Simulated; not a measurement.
# P2K4Be, a composed functional: a self-consistent calculation at fixed positions

Program: an electronic-structure code (development build), plane waves with its own PAW datasets. The cell matches entry 8104383 of the Crystallography Open Database, at 0.999 times its volume per atom.

## Input

Lengths are in Å, energies in eV and positions fractional. Keys for the starting density, mixing and convergence are left out.

```yaml
crystal:
  lattice:
    - [5.58631, 0.0, 0.0]
    - [-2.793155, 4.837886, 0.0]
    - [0.0, -3.225254, 8.374796]
  atoms:
    - { symbol: P, position: [0.07885, 0.1577, 0.23655] }
    - { symbol: P, position: [0.92115, 0.8423, 0.76345] }
    - { symbol: K, position: [0.37662, 0.75324, 0.12986] }
    - { symbol: K, position: [0.62338, 0.24676, 0.87014] }
    - { symbol: K, position: [0.20862, 0.41724, 0.62586] }
    - { symbol: K, position: [0.79138, 0.58276, 0.37414] }
    - { symbol: Be, position: [0.0, 0.0, 0.0] }
kpoints:
  mp_grid: { grid: [4, 4, 2], shift: [0.0, 0.5, 0.5] }
magnetization:
  spin_polarized: false
scf:
  occupations: { method: fermi_dirac }
  lower_state_search: "off"
hamiltonian:
  pseudopotentials: { kind: paw }
  xc: { exchange: b88, correlation: lyp }
basis:
  ecutwfc: 420
```

## Result

- Free energy: -7790.0819 eV per cell, -1112.8688 eV per atom (its zero depends on the PAW datasets)
- Energy extrapolated to zero smearing: -7790.0818 eV per cell
- Valence electrons: 48
- k-points at the start of the run: 10
- Spin: not polarised

Electrons near each atom are the smooth valence density's integral over a sphere (radii in Å: P 1.39, K 1.40, Be 1.31). The spheres may overlap, only waves up to 11 Å⁻¹ are summed, and the values aren't ionic charges.

| Atom | Electrons |
|---|---|
| P 1 | 4.49 |
| P 2 | 4.49 |
| K 3 | 7.85 |
| K 4 | 7.85 |
| K 5 | 7.84 |
| K 6 | 7.84 |
| Be 7 | 2.21 |

Long-wave Fourier components of the smooth valence density, as its integral over the cell times exp(-iG·r), in electrons:

| h k l | d, Å | Re | Im |
|---|---|---|---|
| 0 0 1 | 8.375 | 2.22 | 0.00 |
| 0 1 -1 | 4.751 | 1.51 | 0.00 |
| 1 0 0 | 4.751 | 1.51 | 0.00 |
| 1 -1 0 | 4.751 | 1.51 | 0.00 |
| 0 1 0 | 4.515 | -6.29 | 0.00 |
| 1 0 -1 | 4.515 | -6.29 | 0.00 |
| 1 -1 1 | 4.515 | -6.29 | 0.00 |
| 0 0 2 | 4.187 | -6.49 | 0.00 |
| 0 1 -2 | 3.833 | -7.42 | 0.00 |
| 1 0 1 | 3.833 | -7.42 | 0.00 |
| 1 -1 -1 | 3.833 | -7.42 | 0.00 |
| 0 1 1 | 3.485 | 16.3 | 0.00 |
| 1 0 -2 | 3.485 | 16.3 | 0.00 |
| 1 -1 2 | 3.485 | 16.3 | 0.00 |

This state isn't known to be the ground state.
